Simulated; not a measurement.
# NdPbAu, PBE: a self-consistent calculation at fixed positions

Program: an electronic-structure code (development build), plane waves with its own PAW datasets. The cell is a known structure type with other elements put in, then strained and with its atoms displaced. It was generated, and needn't be a real material.

## Input

Lengths are in Å, energies in eV and positions fractional. Keys for the starting density, mixing and convergence are left out.

```yaml
crystal:
  lattice:
    - [-0.005529, 3.529411, 3.5621]
    - [3.309234, 0.111296, 3.445276]
    - [3.344678, 3.44803, 0.075852]
  atoms:
    - { symbol: Nd, position: [0.494476, 0.508663, 0.5175] }
    - { symbol: Pb, position: [0.005423, 0.987628, 0.99702] }
    - { symbol: Au, position: [0.241626, 0.249118, 0.259193] }
kpoints:
  mp_grid: { grid: [5, 5, 5], shift: [0.5, 0.5, 0.5] }
magnetization:
  spin_polarized: false
scf:
  occupations: { method: fermi_dirac }
  lower_state_search: "off"
hamiltonian:
  pseudopotentials: { kind: paw }
  xc: pbe
basis:
  ecutwfc: 420
```

## Result

- Free energy: -32386.7896 eV per cell, -10795.5965 eV per atom (its zero depends on the PAW datasets)
- Energy extrapolated to zero smearing: -32386.4866 eV per cell
- Valence electrons: 47
- k-points at the start of the run: 63
- Spin: not polarised

Electrons near each atom are the smooth valence density's integral over a sphere (radii in Å: Nd 1.40, Pb 1.40, Au 1.40). The spheres may overlap, only waves up to 11 Å⁻¹ are summed, and the values aren't ionic charges.

| Atom | Electrons |
|---|---|
| Nd 1 | 11.59 |
| Pb 2 | 12.16 |
| Au 3 | 18.02 |

Long-wave Fourier components of the smooth valence density, as its integral over the cell times exp(-iG·r), in electrons:

| h k l | d, Å | Re | Im |
|---|---|---|---|
| 1 0 0 | 4.010 | 1.58 | -15.0 |
| 1 1 1 | 4.001 | 0.86 | 16.1 |
| 0 0 1 | 3.890 | 0.09 | -13.0 |
| 0 1 0 | 3.835 | 0.93 | -12.8 |
| 1 1 0 | 3.462 | 3.19 | -0.55 |
| 1 0 1 | 3.429 | 3.09 | -0.63 |
| 0 1 1 | 3.329 | 2.78 | 0.22 |
| 2 1 1 | 2.507 | 20.7 | 0.20 |
| 1 0 -1 | 2.415 | 19.6 | 1.40 |
| 1 1 2 | 2.400 | 19.3 | -1.18 |
| 1 2 1 | 2.385 | 19.2 | 0.00 |
| 1 -1 0 | 2.378 | 19.2 | 0.21 |
| 0 1 -1 | 2.371 | 19.1 | 1.16 |
| 2 1 0 | 2.116 | 0.15 | 7.53 |

This state isn't known to be the ground state.
